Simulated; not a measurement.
# Se2TlLu, a composed functional: a self-consistent calculation at fixed positions

Program: an electronic-structure code (development build), plane waves with its own PAW datasets. The cell is a known structure type with other elements put in, at an estimated volume. It was generated, and needn't be a real material.

## Input

Lengths are in Å, energies in eV and positions fractional. Keys for the starting density, mixing and convergence are left out.

```yaml
crystal:
  lattice:
    - [0.0, 3.859352, 3.859352]
    - [3.859352, 0.0, 3.859352]
    - [3.859352, 3.859352, 0.0]
  atoms:
    - { symbol: Se, position: [0.25, 0.25, 0.25] }
    - { symbol: Se, position: [0.75, 0.75, 0.75] }
    - { symbol: Tl, position: [0.0, 0.0, 0.0] }
    - { symbol: Lu, position: [0.5, 0.5, 0.5] }
kpoints:
  mp_grid: { grid: [4, 4, 4], shift: [0.0, 0.0, 0.0] }
magnetization:
  spin_polarized: false
scf:
  occupations: { method: fermi_dirac }
  lower_state_search: "off"
hamiltonian:
  pseudopotentials: { kind: paw }
  xc: { exchange: rpw86, correlation: pbe }
basis:
  ecutwfc: 420
```

## Result

- Free energy: -37337.9161 eV per cell, -9334.4790 eV per atom (its zero depends on the PAW datasets)
- Energy extrapolated to zero smearing: -37337.9045 eV per cell
- Valence electrons: 70
- k-points at the start of the run: 8
- Spin: not polarised

Electrons near each atom are the smooth valence density's integral over a sphere (radii in Å: Se 1.40, Tl 1.40, Lu 1.40). The spheres may overlap, only waves up to 11 Å⁻¹ are summed, and the values aren't ionic charges.

| Atom | Electrons |
|---|---|
| Se 1 | 14.90 |
| Se 2 | 14.90 |
| Tl 3 | 11.14 |
| Lu 4 | 22.46 |

Long-wave Fourier components of the smooth valence density, as the integral over the cell of the density times exp(-iG·r), in electrons:

| h k l | d, Å | Re | Im |
|---|---|---|---|
| 0 0 1 | 4.456 | -10.8 | 0.00 |
| 0 1 0 | 4.456 | -10.8 | 0.00 |
| 1 0 0 | 4.456 | -10.8 | 0.00 |
| 1 1 1 | 4.456 | -10.8 | 0.00 |
| 0 1 1 | 3.859 | 2.71 | 0.00 |
| 1 0 1 | 3.859 | 2.71 | 0.00 |
| 1 1 0 | 3.859 | 2.71 | 0.00 |
| 0 1 -1 | 2.729 | 42.7 | 0.00 |
| 1 0 -1 | 2.729 | 42.7 | 0.00 |
| 1 1 2 | 2.729 | 42.7 | 0.00 |
| 1 2 1 | 2.729 | 42.7 | 0.00 |
| 1 -1 0 | 2.729 | 42.7 | 0.00 |
| 2 1 1 | 2.729 | 42.7 | 0.00 |
| 0 1 2 | 2.327 | -9.40 | 0.00 |

This state isn't known to be the ground state.
